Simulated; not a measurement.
# MgZn, PBE: a self-consistent calculation at fixed positions

Program: an electronic-structure code (development build), plane waves with its own PAW datasets. The cell is a known structure type with other elements put in, at an estimated volume. It was generated, and needn't be a real material.

## Input

Lengths are in Å, energies in eV and positions fractional. Keys for the starting density, mixing and convergence are left out.

```yaml
crystal:
  lattice:
    - [3.265767, 0.0, 0.0]
    - [0.0, 3.265767, 0.0]
    - [0.0, 0.0, 3.265767]
  atoms:
    - { symbol: Mg, position: [0.0, 0.0, 0.0] }
    - { symbol: Zn, position: [0.5, 0.5, 0.5] }
kpoints:
  mp_grid: { grid: [6, 6, 6], shift: [0.5, 0.5, 0.5] }
magnetization:
  spin_polarized: false
scf:
  occupations: { method: fermi_dirac }
  lower_state_search: "off"
hamiltonian:
  pseudopotentials: { kind: paw }
  xc: pbe
basis:
  ecutwfc: 420
```

## Result

- Free energy: -5242.9629 eV per cell, -2621.4815 eV per atom (its zero depends on the PAW datasets)
- Energy extrapolated to zero smearing: -5242.9494 eV per cell
- Valence electrons: 22
- k-points at the start of the run: 10
- Spin: not polarised

Electrons near each atom are the smooth valence density's integral over a sphere (radii in Å: Mg 1.40, Zn 1.40). The spheres may overlap, only waves up to 11 Å⁻¹ are summed, and the values aren't ionic charges.

| Atom | Electrons |
|---|---|
| Mg 1 | 9.00 |
| Zn 2 | 11.20 |

Long-wave Fourier components of the smooth valence density, as its integral over the cell times exp(-iG·r), in electrons:

| h k l | d, Å | Re | Im |
|---|---|---|---|
| 0 0 1 | 3.266 | -1.48 | 0.00 |
| 0 1 0 | 3.266 | -1.48 | 0.00 |
| 1 0 0 | 3.266 | -1.48 | 0.00 |
| 0 1 1 | 2.309 | 13.3 | 0.00 |
| 0 1 -1 | 2.309 | 13.3 | 0.00 |
| 1 0 1 | 2.309 | 13.3 | 0.00 |
| 1 0 -1 | 2.309 | 13.3 | 0.00 |
| 1 1 0 | 2.309 | 13.3 | 0.00 |
| 1 -1 0 | 2.309 | 13.3 | 0.00 |
| 1 1 1 | 1.885 | -0.47 | 0.00 |
| 1 1 -1 | 1.885 | -0.47 | 0.00 |
| 1 -1 1 | 1.885 | -0.47 | 0.00 |
| 1 -1 -1 | 1.885 | -0.47 | 0.00 |
| 0 0 2 | 1.633 | 10.3 | 0.00 |

This state isn't known to be the ground state.
